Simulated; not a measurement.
# Pt4Hg2Cd8, LDA: a self-consistent calculation at fixed positions

Program: an electronic-structure code (development build), plane waves with its own PAW datasets. The cell is a known structure type with other elements put in, then strained and with its atoms displaced. It was generated, and needn't be a real material.

## Input

Lengths are in Å, energies in eV and positions fractional. Keys for the starting density, mixing and convergence are left out.

```yaml
crystal:
  lattice:
    - [7.906467, 0.03572, 0.11358]
    - [0.03572, 7.962286, -0.110615]
    - [0.060541, -0.05896, 4.125317]
  atoms:
    - { symbol: Pt, position: [0.288057, 0.29964, 0.990606] }
    - { symbol: Pt, position: [0.227208, 0.765163, 0.507781] }
    - { symbol: Pt, position: [0.726775, 0.740734, 0.016557] }
    - { symbol: Pt, position: [0.781, 0.248328, 0.524787] }
    - { symbol: Hg, position: [0.994966, 0.008851, 0.99904] }
    - { symbol: Hg, position: [0.479737, 0.505476, 0.501407] }
    - { symbol: Cd, position: [0.851008, 0.408959, 0.005929] }
    - { symbol: Cd, position: [0.106543, 0.320352, 0.502916] }
    - { symbol: Cd, position: [0.164857, 0.575543, 0.965152] }
    - { symbol: Cd, position: [0.912913, 0.658382, 0.465479] }
    - { symbol: Cd, position: [0.347383, 0.071194, 0.490793] }
    - { symbol: Cd, position: [0.581497, 0.15764, 0.973667] }
    - { symbol: Cd, position: [0.657606, 0.914636, 0.523859] }
    - { symbol: Cd, position: [0.402461, 0.841471, 0.017328] }
kpoints:
  mp_grid: { grid: [3, 3, 5], shift: [0.0, 0.5, 0.5] }
magnetization:
  spin_polarized: false
scf:
  occupations: { method: fermi_dirac }
  lower_state_search: "off"
hamiltonian:
  pseudopotentials: { kind: paw }
  xc: lda
basis:
  ecutwfc: 420
```

## Result

- Free energy: -140965.9801 eV per cell, -10068.9986 eV per atom (its zero depends on the PAW datasets)
- Energy extrapolated to zero smearing: -140965.8821 eV per cell
- Valence electrons: 272
- k-points at the start of the run: 23
- Spin: not polarised

Electrons near each atom are the smooth valence density's integral over a sphere (radii in Å: Pt 1.40, Hg 1.40, Cd 1.40). The spheres may overlap, only waves up to 11 Å⁻¹ are summed, and the values aren't ionic charges.

| Atom | Electrons |
|---|---|
| Pt 1 | 17.28 |
| Pt 2 | 17.23 |
| Pt 3 | 17.16 |
| Pt 4 | 17.18 |
| Hg 5 | 18.46 |
| Hg 6 | 18.50 |
| Cd 7 | 19.13 |
| Cd 8 | 19.14 |
| Cd 9 | 19.23 |
| Cd 10 | 19.05 |
| Cd 11 | 19.05 |
| Cd 12 | 19.07 |
| Cd 13 | 19.09 |
| Cd 14 | 19.12 |

Long-wave Fourier components of the smooth valence density, as its integral over the cell times exp(-iG·r), in electrons:

| h k l | d, Å | Re | Im |
|---|---|---|---|
| 0 1 0 | 7.960 | -1.53 | -0.95 |
| 1 0 0 | 7.904 | -1.95 | -5.76 |
| 1 1 0 | 5.636 | -28.6 | 2.94 |
| 1 -1 0 | 5.582 | -28.4 | 7.59 |
| 0 0 1 | 4.123 | -0.02 | 4.50 |
| 0 2 0 | 3.980 | -16.8 | 6.67 |
| 2 0 0 | 3.952 | -19.8 | 9.94 |
| 0 1 -1 | 3.704 | -5.14 | -2.69 |
| 1 0 1 | 3.700 | 4.34 | 0.06 |
| 0 1 1 | 3.619 | 7.87 | -1.23 |
| 1 0 -1 | 3.612 | 2.08 | 4.68 |
| 1 2 0 | 3.568 | -5.51 | -7.03 |
| 2 1 0 | 3.553 | 2.87 | -7.70 |
| 1 -2 0 | 3.541 | -1.52 | -2.48 |

This state isn't known to be the ground state.
